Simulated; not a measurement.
# B2As2Ga, PBE with spin-orbit coupling: a self-consistent calculation at fixed positions

Program: an electronic-structure code (development build), plane waves with its own PAW datasets. The cell is a crystal's, with a point defect. It was generated, and needn't be a real material.

## Input

Lengths are in Å, energies in eV and positions fractional. Keys for the starting density, mixing and convergence are left out.

```yaml
crystal:
  lattice:
    - [-2.515181, -0.033868, 2.707022]
    - [2.360584, 0.019298, 2.552425]
    - [0.053166, 5.468631, -0.01457]
  atoms:
    - { symbol: B, position: [0.982887, 0.97323, 0.978361] }
    - { symbol: B, position: [0.514457, 0.519351, 0.478593] }
    - { symbol: As, position: [0.945348, 0.526602, 0.266051] }
    - { symbol: As, position: [0.527172, 0.997858, 0.760427] }
    - { symbol: Ga, position: [0.031179, 0.535932, 0.769091] }
kpoints:
  mp_grid: { grid: [5, 5, 4], shift: [0.5, 0.5, 0.5] }
magnetization:
  noncollinear: true
  spin_orbit: true
scf:
  occupations: { method: gaussian, width: 0.0549 }
hamiltonian:
  pseudopotentials: { kind: paw_fr }
  xc: pbe
basis:
  ecutwfc: 420
```

## Result

- Free energy: -13801.9660 eV per cell, -2760.3932 eV per atom (its zero depends on the PAW datasets)
- Energy extrapolated to zero smearing: -13801.9645 eV per cell
- Valence electrons: 49
- k-points at the start of the run: 50
- Spin: spinor wavefunctions, with every site's spin moment under 0.01 μB

Electrons near each atom are the smooth valence density's integral over a sphere (radii in Å: B 1.15, As 1.40, Ga 1.40). The spheres may overlap, only waves up to 11 Å⁻¹ are summed, and the values aren't ionic charges.

| Atom | Electrons |
|---|---|
| B 1 | 3.04 |
| B 2 | 2.75 |
| As 3 | 14.23 |
| As 4 | 14.54 |
| Ga 5 | 12.81 |

Long-wave Fourier components of the smooth valence density, as its integral over the cell times exp(-iG·r), in electrons:

| h k l | d, Å | Re | Im |
|---|---|---|---|
| 0 0 1 | 5.468 | 0.94 | 11.3 |
| 1 0 0 | 3.684 | 9.39 | 4.11 |
| 0 1 0 | 3.466 | -9.29 | 4.62 |
| 1 0 -1 | 3.082 | -1.14 | 9.76 |
| 1 0 1 | 3.029 | 5.68 | -10.5 |
| 0 1 1 | 2.943 | 2.67 | 11.4 |
| 0 1 -1 | 2.913 | 3.69 | -11.0 |
| 0 0 2 | 2.734 | -24.7 | 5.82 |
| 1 1 0 | 2.626 | -23.6 | 3.36 |
| 1 -1 0 | 2.434 | -22.2 | -2.92 |
| 1 1 -1 | 2.371 | 5.49 | 8.24 |
| 1 1 1 | 2.363 | -6.60 | -6.02 |
| 1 -1 -1 | 2.241 | 4.36 | 8.77 |
| 1 0 -2 | 2.215 | -6.26 | -4.67 |

This state isn't known to be the ground state.
